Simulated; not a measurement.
# Mg2Sb2BaRh, a composed functional: a self-consistent calculation at fixed positions

Program: an electronic-structure code (development build), plane waves with its own PAW datasets. The cell is a crystal's, with a point defect. It was generated, and needn't be a real material.

## Input

Lengths are in Å, energies in eV and positions fractional. Keys for the starting density, mixing and convergence are left out.

```yaml
crystal:
  lattice:
    - [2.439351, 4.28273, -0.011446]
    - [-2.51413, 4.325904, 0.090868]
    - [-0.173741, 0.077865, 8.264806]
  atoms:
    - { symbol: Mg, position: [0.339009, 0.354057, 0.646153] }
    - { symbol: Mg, position: [0.649218, 0.64055, 0.385986] }
    - { symbol: Sb, position: [0.339497, 0.346668, 0.260218] }
    - { symbol: Sb, position: [0.711562, 0.678078, 0.713988] }
    - { symbol: Ba, position: [0.020336, 0.995963, 0.005361] }
    - { symbol: Rh, position: [0.853032, 0.161452, 0.486053] }
kpoints:
  mp_grid: { grid: [4, 4, 2], shift: [0.5, 0.0, 0.0] }
magnetization:
  spin_polarized: false
scf:
  occupations: { method: fermi_dirac }
  lower_state_search: "off"
hamiltonian:
  pseudopotentials: { kind: paw }
  xc: { exchange: rpw86, correlation: pbe }
basis:
  ecutwfc: 420
```

## Result

- Free energy: -29391.3155 eV per cell, -4898.5526 eV per atom (its zero depends on the PAW datasets)
- Energy extrapolated to zero smearing: -29391.2414 eV per cell
- Valence electrons: 77
- k-points at the start of the run: 16
- Spin: not polarised

Electrons near each atom are the smooth valence density's integral over a sphere (radii in Å: Mg 1.40, Sb 1.40, Ba 1.40, Rh 1.40). The spheres may overlap, only waves up to 11 Å⁻¹ are summed, and the values aren't ionic charges.

| Atom | Electrons |
|---|---|
| Mg 1 | 8.95 |
| Mg 2 | 9.29 |
| Sb 3 | 13.15 |
| Sb 4 | 13.19 |
| Ba 5 | 7.33 |
| Rh 6 | 16.17 |

Long-wave Fourier components of the smooth valence density, as its integral over the cell times exp(-iG·r), in electrons:

| h k l | d, Å | Re | Im |
|---|---|---|---|
| 0 0 1 | 8.258 | -24.3 | -0.74 |
| 0 1 0 | 4.322 | -8.92 | -10.7 |
| 1 1 0 | 4.303 | 1.02 | 1.12 |
| 1 0 0 | 4.260 | -4.22 | 11.2 |
| 0 0 2 | 4.129 | -3.66 | -1.28 |
| 0 1 1 | 3.903 | -3.91 | 8.97 |
| 1 1 1 | 3.845 | 2.96 | -3.21 |
| 1 0 -1 | 3.828 | 13.0 | -15.4 |
| 1 1 -1 | 3.788 | -8.08 | 8.83 |
| 0 1 -1 | 3.760 | 16.2 | 8.27 |
| 1 0 1 | 3.745 | -4.56 | -11.1 |
| 0 1 2 | 3.056 | 13.4 | -5.40 |
| 1 1 2 | 3.007 | 33.9 | -2.14 |
| 1 0 -2 | 3.005 | 25.0 | 9.40 |

This state isn't known to be the ground state.
